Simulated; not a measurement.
# Bi2Ho6Fe, r2SCAN: a self-consistent calculation at fixed positions

Program: an electronic-structure code (development build), plane waves with its own PAW datasets. The cell is a known structure type with other elements put in, at an estimated volume. It was generated, and needn't be a real material.

## Input

Lengths are in Å, energies in eV and positions fractional. Keys for the starting density, mixing and convergence are left out.

```yaml
crystal:
  lattice:
    - [8.282025, 0.0, 0.0]
    - [-4.141012, 7.172449, 0.0]
    - [0.0, 0.0, 4.260629]
  atoms:
    - { symbol: Bi, position: [0.3333, 0.6667, 0.0] }
    - { symbol: Bi, position: [0.6667, 0.3333, 0.0] }
    - { symbol: Ho, position: [0.242, 0.0, 0.0] }
    - { symbol: Ho, position: [0.758, 0.758, 0.0] }
    - { symbol: Ho, position: [0.0, 0.242, 0.0] }
    - { symbol: Ho, position: [0.597, 0.0, 0.5] }
    - { symbol: Ho, position: [0.403, 0.403, 0.5] }
    - { symbol: Ho, position: [0.0, 0.597, 0.5] }
    - { symbol: Fe, position: [0.0, 0.0, 0.5] }
kpoints:
  mp_grid: { grid: [3, 3, 4], shift: [0.0, 0.0, 0.5] }
magnetization:
  spin_polarized: false
scf:
  occupations: { method: gaussian, width: 0.063 }
  lower_state_search: standard
hamiltonian:
  pseudopotentials: { kind: paw }
  xc: r2scan
basis:
  ecutwfc: 500
```

## Result

- Free energy: -97277.9208 eV per cell, -10808.6579 eV per atom (its zero depends on the PAW datasets)
- Energy extrapolated to zero smearing: -97277.7664 eV per cell
- Valence electrons: 172
- k-points at the start of the run: 18 (the crystal's symmetry wasn't imposed)
- Spin: not polarised

Electrons near each atom are the smooth valence density's integral over a sphere (radii in Å: Bi 1.40, Ho 1.40, Fe 1.40). The spheres may overlap, only waves up to 11 Å⁻¹ are summed, and the values aren't ionic charges.

| Atom | Electrons |
|---|---|
| Bi 1 | 13.10 |
| Bi 2 | 13.10 |
| Ho 3 | 18.93 |
| Ho 4 | 18.93 |
| Ho 5 | 18.93 |
| Ho 6 | 18.87 |
| Ho 7 | 18.87 |
| Ho 8 | 18.87 |
| Fe 9 | 15.48 |

Long-wave Fourier components of the smooth valence density, as its integral over the cell times exp(-iG·r), in electrons:

| h k l | d, Å | Re | Im |
|---|---|---|---|
| 0 1 0 | 7.172 | 10.7 | -0.01 |
| 1 0 0 | 7.172 | 10.7 | -0.01 |
| 1 -1 0 | 7.172 | 10.7 | 0.00 |
| 0 0 1 | 4.261 | 7.89 | 0.00 |
| 1 1 0 | 4.141 | -0.93 | 3.03 |
| 1 -2 0 | 4.141 | -0.93 | 3.04 |
| 2 -1 0 | 4.141 | -0.93 | -3.04 |
| 0 1 1 | 3.663 | 4.16 | 0.00 |
| 0 1 -1 | 3.663 | 4.16 | 0.00 |
| 1 0 1 | 3.663 | 4.16 | 0.00 |
| 1 0 -1 | 3.663 | 4.16 | 0.00 |
| 1 -1 1 | 3.663 | 4.17 | 0.00 |
| 1 -1 -1 | 3.663 | 4.17 | 0.00 |
| 0 2 0 | 3.586 | 13.6 | 0.02 |

This state isn't known to be the ground state.
